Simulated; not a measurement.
# I2Zn2O8H2, a composed functional: a self-consistent calculation at fixed positions

Program: an electronic-structure code (development build), plane waves with its own PAW datasets. The cell is a crystal's, with a point defect. It was generated, and needn't be a real material.

## Input

Lengths are in Å, energies in eV and positions fractional. Keys for the starting density, mixing and convergence are left out.

```yaml
crystal:
  lattice:
    - [4.830694, 0.030612, 0.051124]
    - [2.378563, -5.728407, 0.078033]
    - [-0.067037, 0.059126, -6.288319]
  atoms:
    - { symbol: I, position: [0.788326, 0.391118, 0.671674] }
    - { symbol: I, position: [0.178402, 0.61268, 0.148567] }
    - { symbol: Zn, position: [0.46372, 0.999418, 0.905266] }
    - { symbol: Zn, position: [0.443599, 0.019886, 0.405269] }
    - { symbol: O, position: [0.695853, 0.12622, 0.637847] }
    - { symbol: O, position: [0.818708, 0.886233, 0.154244] }
    - { symbol: O, position: [0.026887, 0.299299, 0.419028] }
    - { symbol: O, position: [0.373977, 0.679684, 0.925237] }
    - { symbol: O, position: [0.592637, 0.322797, 0.417565] }
    - { symbol: H, position: [0.882116, 0.709472, 0.929725] }
    - { symbol: O, position: [0.218338, 0.180149, 0.151803] }
    - { symbol: O, position: [0.380511, 0.824688, 0.633242] }
    - { symbol: H, position: [0.072293, 0.315476, 0.147471] }
    - { symbol: O, position: [0.346296, 0.667719, 0.65528] }
kpoints:
  mp_grid: { grid: [4, 3, 3], shift: [0.5, 0.5, 0.5] }
magnetization:
  spin_polarized: false
scf:
  occupations: { method: fermi_dirac, width: 0.148 }
  lower_state_search: "off"
hamiltonian:
  pseudopotentials: { kind: paw }
  xc: { exchange: { pbe: 0.89, b88: 0.11 }, correlation: pbe }
total_charge: -1
basis:
  ecutwfc: 420
```

## Result

- Free energy: -26205.7502 eV per cell, -1871.8393 eV per atom (its zero depends on the PAW datasets)
- Energy extrapolated to zero smearing: -26205.5416 eV per cell
- Valence electrons: 109
- k-points at the start of the run: 18
- Spin: not polarised

Electrons near each atom are the smooth valence density's integral over a sphere (radii in Å: I 1.40, Zn 1.40, O 0.95, H 0.66). The spheres may overlap, only waves up to 11 Å⁻¹ are summed, and the values aren't ionic charges.

| Atom | Electrons |
|---|---|
| I 1 | 15.82 |
| I 2 | 15.63 |
| Zn 3 | 11.32 |
| Zn 4 | 11.53 |
| O 5 | 5.73 |
| O 6 | 5.68 |
| O 7 | 5.70 |
| O 8 | 5.80 |
| O 9 | 5.66 |
| H 10 | 0.63 |
| O 11 | 5.99 |
| O 12 | 6.77 |
| H 13 | 1.39 |
| O 14 | 6.74 |

Long-wave Fourier components of the smooth valence density, as its integral over the cell times exp(-iG·r), in electrons:

| h k l | d, Å | Re | Im |
|---|---|---|---|
| 0 0 1 | 6.286 | -5.69 | 1.50 |
| 0 1 0 | 5.743 | 2.50 | -2.01 |
| 1 0 0 | 4.473 | -16.9 | -9.38 |
| 1 1 0 | 4.431 | -1.64 | -6.08 |
| 0 1 -1 | 4.280 | 1.22 | 21.2 |
| 0 1 1 | 4.201 | 0.96 | 16.1 |
| 1 1 -1 | 3.669 | -26.5 | -0.76 |
| 1 0 -1 | 3.666 | 20.2 | -1.44 |
| 1 0 1 | 3.623 | -9.70 | -26.0 |
| 1 1 1 | 3.577 | 12.1 | 26.7 |
| 0 0 2 | 3.143 | -0.74 | -12.6 |
| 1 -1 0 | 3.019 | -36.5 | 4.52 |
| 1 2 0 | 2.981 | -38.1 | 7.59 |
| 0 2 0 | 2.871 | 3.20 | -3.08 |

This state isn't known to be the ground state.
